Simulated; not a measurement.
# Cr2Se2, PBE: a self-consistent calculation at fixed positions

Program: an electronic-structure code (development build), plane waves with its own PAW datasets. The cell is a known structure type with other elements put in, at an estimated volume. It was generated, and needn't be a real material.

## Input

Lengths are in Å, energies in eV and positions fractional. Keys for the starting density, mixing and convergence are left out.

```yaml
crystal:
  lattice:
    - [0.0, 2.617619, 2.617619]
    - [2.617619, 0.0, 2.617619]
    - [5.235238, 5.235238, 0.0]
  atoms:
    - { symbol: Cr, position: [0.0, 0.0, 0.0], spin: 2.58, spin_axis: [0.0, 0.0, 1.0] }
    - { symbol: Se, position: [0.5, 0.5, 0.25] }
    - { symbol: Cr, position: [0.0, 0.0, 0.5], spin: 2.58, spin_axis: [0.86603, 0.0, 0.5] }
    - { symbol: Se, position: [0.5, 0.5, 0.75] }
kpoints:
  mp_grid: { grid: [6, 6, 3], shift: [0.0, 0.0, 0.5] }
magnetization:
  noncollinear: true
  spin_orbit: false
scf:
  occupations: { method: gaussian, width: 0.0534 }
hamiltonian:
  pseudopotentials: { kind: paw }
  xc: pbe
basis:
  ecutwfc: 420
```

## Result

The moments were held by a constraint that the input above leaves out: spin_locking {"lock_directions": true}.

- Free energy: -17694.5929 eV per cell, -4423.6482 eV per atom (its zero depends on the PAW datasets)
- Energy extrapolated to zero smearing: -17694.5917 eV per cell
- Valence electrons: 60
- k-points at the start of the run: 16
- Spin: spinor wavefunctions
- Total spin moment of the cell: about (3.3, 0.0, 5.7) μB

Electrons near each atom are the smooth valence density's integral over a sphere (radii in Å: Cr 1.40, Se 1.40). The spheres may overlap, only waves up to 11 Å⁻¹ are summed, and the values aren't ionic charges. The spin moments are the program's own, under a smooth weight round each atom that overlaps its neighbours', so an atom can show some of a neighbour's spin and they needn't add up to the total.

| Atom | Electrons | Spin moment (x, y, z), μB |
|---|---|---|
| Cr 1 | 13.16 | 0.00, 0.00, 3.23 |
| Se 2 | 15.31 | 0.02, 0.00, 0.04 |
| Cr 3 | 13.16 | 2.80, 0.00, 1.62 |
| Se 4 | 15.31 | 0.02, 0.00, 0.04 |

Long-wave Fourier components of the smooth valence density, as the integral over the cell of the density times exp(-iG·r), in electrons:

| h k l | d, Å | Re | Im |
|---|---|---|---|
| 0 0 2 | 3.023 | -3.03 | 0.00 |
| 0 1 0 | 3.023 | -3.04 | 0.00 |
| 1 0 0 | 3.023 | -3.04 | 0.00 |
| 1 1 2 | 3.023 | -3.04 | 0.00 |
| 0 1 2 | 2.618 | 36.8 | 0.00 |
| 1 0 2 | 2.618 | 36.8 | 0.00 |
| 1 1 0 | 2.618 | 36.8 | 0.00 |
| 0 1 -2 | 1.851 | 26.6 | 0.00 |
| 1 0 -2 | 1.851 | 26.6 | 0.00 |
| 1 1 4 | 1.851 | 26.6 | 0.00 |
| 1 2 2 | 1.851 | 26.6 | 0.00 |
| 1 -1 0 | 1.851 | 26.6 | 0.00 |
| 2 1 2 | 1.851 | 26.6 | 0.00 |
| 0 1 4 | 1.579 | -2.01 | 0.00 |
